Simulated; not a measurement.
# Ni2Na4O4, PBE: a self-consistent calculation at fixed positions

Program: an electronic-structure code (development build), plane waves with its own PAW datasets. The cell is strained, with displaced atoms. It was generated, and needn't be a real material.

## Input

Lengths are in Å, energies in eV and positions fractional. Keys for the starting density, mixing and convergence are left out.

```yaml
crystal:
  lattice:
    - [2.833766, 0.012563, 0.004067]
    - [1.394296, -5.049425, 0.014112]
    - [-0.011941, 0.019725, -8.298042]
  atoms:
    - { symbol: Ni, position: [0.185287, 0.6868, 0.014306] }
    - { symbol: Ni, position: [0.917789, 0.246916, 0.518372] }
    - { symbol: Na, position: [0.471833, 0.208444, 0.159304] }
    - { symbol: Na, position: [0.656697, 0.776158, 0.64481] }
    - { symbol: Na, position: [0.12738, 0.745888, 0.329146] }
    - { symbol: Na, position: [0.856048, 0.317627, 0.822528] }
    - { symbol: O, position: [0.486922, 0.033526, 0.397909] }
    - { symbol: O, position: [0.525426, 0.942002, 0.9152] }
    - { symbol: O, position: [0.340404, 0.404009, 0.608572] }
    - { symbol: O, position: [0.766256, 0.537746, 0.107981] }
kpoints:
  mp_grid: { grid: [7, 4, 2], shift: [0.0, 0.0, 0.5] }
magnetization:
  spin_polarized: true
scf:
  occupations: { method: fermi_dirac, width: 0.0191 }
hamiltonian:
  pseudopotentials: { kind: paw }
  xc: pbe
basis:
  ecutwfc: 420
```

## Result

- Free energy: -19895.1492 eV per cell, -1989.5149 eV per atom (its zero depends on the PAW datasets)
- Energy extrapolated to zero smearing: -19895.1492 eV per cell
- Valence electrons: 96
- k-points at the start of the run: 28
- Spin: collinear, with every site's spin moment under 0.01 μB

Electrons near each atom are the smooth valence density's integral over a sphere (radii in Å: Ni 1.38, Na 1.40, O 0.95). The spheres may overlap, only waves up to 11 Å⁻¹ are summed, and the values aren't ionic charges.

| Atom | Electrons |
|---|---|
| Ni 1 | 18.49 |
| Ni 2 | 18.54 |
| Na 3 | 8.62 |
| Na 4 | 8.42 |
| Na 5 | 8.66 |
| Na 6 | 8.51 |
| O 7 | 5.65 |
| O 8 | 5.55 |
| O 9 | 5.76 |
| O 10 | 5.76 |

Long-wave Fourier components of the smooth valence density, as its integral over the cell times exp(-iG·r), in electrons:

| h k l | d, Å | Re | Im |
|---|---|---|---|
| 0 0 1 | 8.298 | -0.48 | -0.35 |
| 0 1 0 | 5.056 | -5.27 | -1.43 |
| 0 1 -1 | 4.327 | -12.7 | 23.1 |
| 0 1 1 | 4.308 | -2.85 | 17.4 |
| 0 0 2 | 4.149 | 22.5 | -8.62 |
| 0 1 -2 | 3.215 | 0.68 | -11.9 |
| 0 1 2 | 3.200 | -5.80 | 12.8 |
| 0 0 3 | 2.766 | 1.33 | 2.05 |
| 1 0 0 | 2.735 | 4.72 | 0.10 |
| 1 1 0 | 2.722 | 4.59 | 0.18 |
| 1 0 -1 | 2.599 | 5.23 | -12.3 |
| 1 0 1 | 2.596 | -16.6 | -8.97 |
| 1 1 -1 | 2.590 | -11.0 | 15.0 |
| 1 1 1 | 2.583 | 15.9 | 10.3 |

This state isn't known to be the ground state.
